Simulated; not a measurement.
# Zn2Ga, PBEsol: a self-consistent calculation at fixed positions

Program: an electronic-structure code (development build), plane waves with its own PAW datasets. The cell is a known structure type with other elements put in, then strained and with its atoms displaced. It was generated, and needn't be a real material.

## Input

Lengths are in Å, energies in eV and positions fractional. Keys for the starting density, mixing and convergence are left out.

```yaml
crystal:
  lattice:
    - [-0.047885, 2.879746, 3.199336]
    - [2.941169, 0.03491, 3.116541]
    - [2.945317, 2.8011, 0.030761]
  atoms:
    - { symbol: Zn, position: [0.223747, 0.258303, 0.270164] }
    - { symbol: Zn, position: [0.767583, 0.752246, 0.742626] }
    - { symbol: Ga, position: [0.984047, 0.989615, 0.013491] }
kpoints:
  mp_grid: { grid: [5, 5, 5], shift: [0.5, 0.5, 0.0] }
magnetization:
  spin_polarized: false
scf:
  occupations: { method: fermi_dirac }
  lower_state_search: "off"
hamiltonian:
  pseudopotentials: { kind: paw }
  xc: pbesol
basis:
  ecutwfc: 420
```

## Result

- Free energy: -10304.7437 eV per cell, -3434.9146 eV per atom (its zero depends on the PAW datasets)
- Energy extrapolated to zero smearing: -10304.7316 eV per cell
- Valence electrons: 37
- k-points at the start of the run: 63
- Spin: not polarised

Electrons near each atom are the smooth valence density's integral over a sphere (radii in Å: Zn 1.40, Ga 1.40). The spheres may overlap, only waves up to 11 Å⁻¹ are summed, and the values aren't ionic charges.

| Atom | Electrons |
|---|---|
| Zn 1 | 11.28 |
| Zn 2 | 11.29 |
| Ga 3 | 12.29 |

Long-wave Fourier components of the smooth valence density, as its integral over the cell times exp(-iG·r), in electrons:

| h k l | d, Å | Re | Im |
|---|---|---|---|
| 1 0 0 | 3.508 | 12.3 | 1.06 |
| 1 1 1 | 3.434 | 9.09 | 0.82 |
| 0 0 1 | 3.385 | 8.05 | -0.76 |
| 0 1 0 | 3.384 | 9.27 | 0.65 |
| 1 1 0 | 3.140 | -7.91 | 1.66 |
| 0 1 1 | 2.967 | -7.53 | 1.05 |
| 1 0 1 | 2.821 | -7.41 | 0.34 |
| 1 0 -1 | 2.175 | 20.4 | 2.24 |
| 2 1 1 | 2.139 | 20.4 | 1.05 |
| 1 2 1 | 2.139 | 20.5 | -0.01 |
| 0 1 -1 | 2.060 | 19.9 | 1.14 |
| 1 -1 0 | 2.059 | 19.9 | 1.02 |
| 1 1 2 | 2.030 | 19.7 | -1.14 |
| 2 1 0 | 1.897 | 3.25 | 1.68 |

This state isn't known to be the ground state.
